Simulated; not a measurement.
# H2BaGa2, Hartree-Fock: a self-consistent calculation at fixed positions

Program: an electronic-structure code (development build), plane waves with its own PAW datasets. The cell is strained, with displaced atoms. It was generated, and needn't be a real material.

## Input

Lengths are in Å, energies in eV and positions fractional. Keys for the starting density, mixing and convergence are left out.

```yaml
crystal:
  lattice:
    - [2.2636, 3.759136, 0.00351]
    - [-2.371879, 3.821651, 0.021244]
    - [-0.019185, 0.015461, 4.944779]
  atoms:
    - { symbol: H, position: [0.336278, 0.323741, 0.129797] }
    - { symbol: H, position: [0.672747, 0.656221, 0.8777] }
    - { symbol: Ba, position: [0.998713, 0.004483, 0.995896] }
    - { symbol: Ga, position: [0.331237, 0.33348, 0.464518] }
    - { symbol: Ga, position: [0.668325, 0.670353, 0.532128] }
kpoints:
  mp_grid: { grid: [3, 3, 3], shift: [0, 0, 0] }
magnetization:
  spin_polarized: false
scf:
  occupations: { method: fermi_dirac }
hamiltonian:
  pseudopotentials: { kind: paw }
  xc: hf
basis:
  ecutwfc: 420
```

## Result

The hybrid ran on the mesh above. Its free energy and density were then corrected to a 5×5×4 mesh, by adding the change that a PBE run showed between the two meshes.

- Free energy: -13404.4090 eV per cell, -2680.8818 eV per atom (its zero depends on the PAW datasets)
- Valence electrons: 38
- k-points at the start of the run: 14
- Spin: not polarised

Electrons near each atom are the smooth valence density's integral over a sphere (radii in Å: H 0.66, Ba 1.40, Ga 1.40). The spheres may overlap, only waves up to 11 Å⁻¹ are summed, and the values aren't ionic charges.

| Atom | Electrons |
|---|---|
| H 1 | 0.73 |
| H 2 | 0.72 |
| Ba 3 | 7.31 |
| Ga 4 | 12.19 |
| Ga 5 | 12.15 |

Long-wave Fourier components of the smooth valence density, as its integral over the cell times exp(-iG·r), in electrons:

| h k l | d, Å | Re | Im |
|---|---|---|---|
| 0 0 1 | 4.945 | -14.4 | -0.09 |
| 0 1 0 | 4.003 | -6.01 | -0.08 |
| 1 0 0 | 3.906 | -6.00 | 0.05 |
| 1 1 0 | 3.789 | -6.64 | -0.01 |
| 0 1 1 | 3.126 | 7.61 | -0.07 |
| 0 1 -1 | 3.096 | 16.3 | -0.44 |
| 1 0 -1 | 3.070 | 16.2 | -0.17 |
| 1 0 1 | 3.060 | 7.42 | 0.26 |
| 1 1 1 | 3.017 | 16.4 | 0.01 |
| 1 1 -1 | 2.999 | 7.85 | -0.37 |
| 0 0 2 | 2.472 | 17.2 | 0.42 |
| 1 -1 0 | 2.317 | 18.4 | 0.15 |
| 1 2 0 | 2.244 | 17.8 | -0.30 |
| 2 1 0 | 2.193 | 17.3 | -0.15 |

This state isn't known to be the ground state.
